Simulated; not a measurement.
# TeNaK, BLYP: a self-consistent calculation at fixed positions

Program: an electronic-structure code (development build), plane waves with its own PAW datasets. The system is an isolated atom, molecule or cluster in a periodic box.

## Input

Lengths are in Å, energies in eV and positions fractional. Keys for the starting density, mixing and convergence are left out.

```yaml
crystal:
  lattice:
    - [12.04853, 0.0, 0.0]
    - [0.0, 12.753465, 0.0]
    - [0.0, 0.0, 12.641154]
  atoms:
    - { symbol: Te, position: [0.409144577, 0.506454918, 0.389963672] }
    - { symbol: Na, position: [0.590855423, 0.386529506, 0.46957634] }
    - { symbol: K, position: [0.555719564, 0.613470494, 0.610036328] }
kpoints:
  mp_grid: { grid: [1, 1, 1], shift: [0.0, 0.0, 0.0] }
magnetization:
  spin_polarized: false
scf:
  occupations: { method: fermi_dirac }
  lower_state_search: "off"
hamiltonian:
  pseudopotentials: { kind: paw }
  xc: blyp
basis:
  ecutwfc: 420
```

## Result

- Free energy: -10030.3645 eV per cell, -3343.4548 eV per atom (its zero depends on the PAW datasets)
- Energy extrapolated to zero smearing: -10030.3301 eV per cell
- Valence electrons: 34
- k-points at the start of the run: 1
- Spin: not polarised

Electrons near each atom are the smooth valence density's integral over a sphere (radii in Å: Te 1.40, Na 1.40, K 1.40). The spheres may overlap, only waves up to 11 Å⁻¹ are summed, and the values aren't ionic charges.

| Atom | Electrons |
|---|---|
| Te 1 | 14.01 |
| Na 2 | 8.25 |
| K 3 | 7.79 |

Long-wave Fourier components of the smooth valence density, as its integral over the cell times exp(-iG·r), in electrons:

| h k l | d, Å | Re | Im |
|---|---|---|---|
| 0 1 0 | 12.754 | -28.8 | 0.46 |
| 0 0 1 | 12.641 | -27.1 | -6.68 |
| 1 0 0 | 12.049 | -28.4 | -1.32 |
| 0 1 1 | 8.978 | 18.9 | 8.04 |
| 0 1 -1 | 8.978 | 26.7 | -6.35 |
| 1 1 0 | 8.758 | 25.4 | 2.03 |
| 1 -1 0 | 8.758 | 22.5 | 3.61 |
| 1 0 1 | 8.722 | 16.6 | 4.92 |
| 1 0 -1 | 8.722 | 28.7 | -4.93 |
| 1 1 1 | 7.199 | -11.6 | -9.03 |
| 1 1 -1 | 7.199 | -29.7 | 5.53 |
| 1 -1 1 | 7.199 | -15.1 | -4.66 |
| 1 -1 -1 | 7.199 | -19.4 | 2.70 |
| 0 2 0 | 6.377 | 16.6 | -0.54 |

This state isn't known to be the ground state.
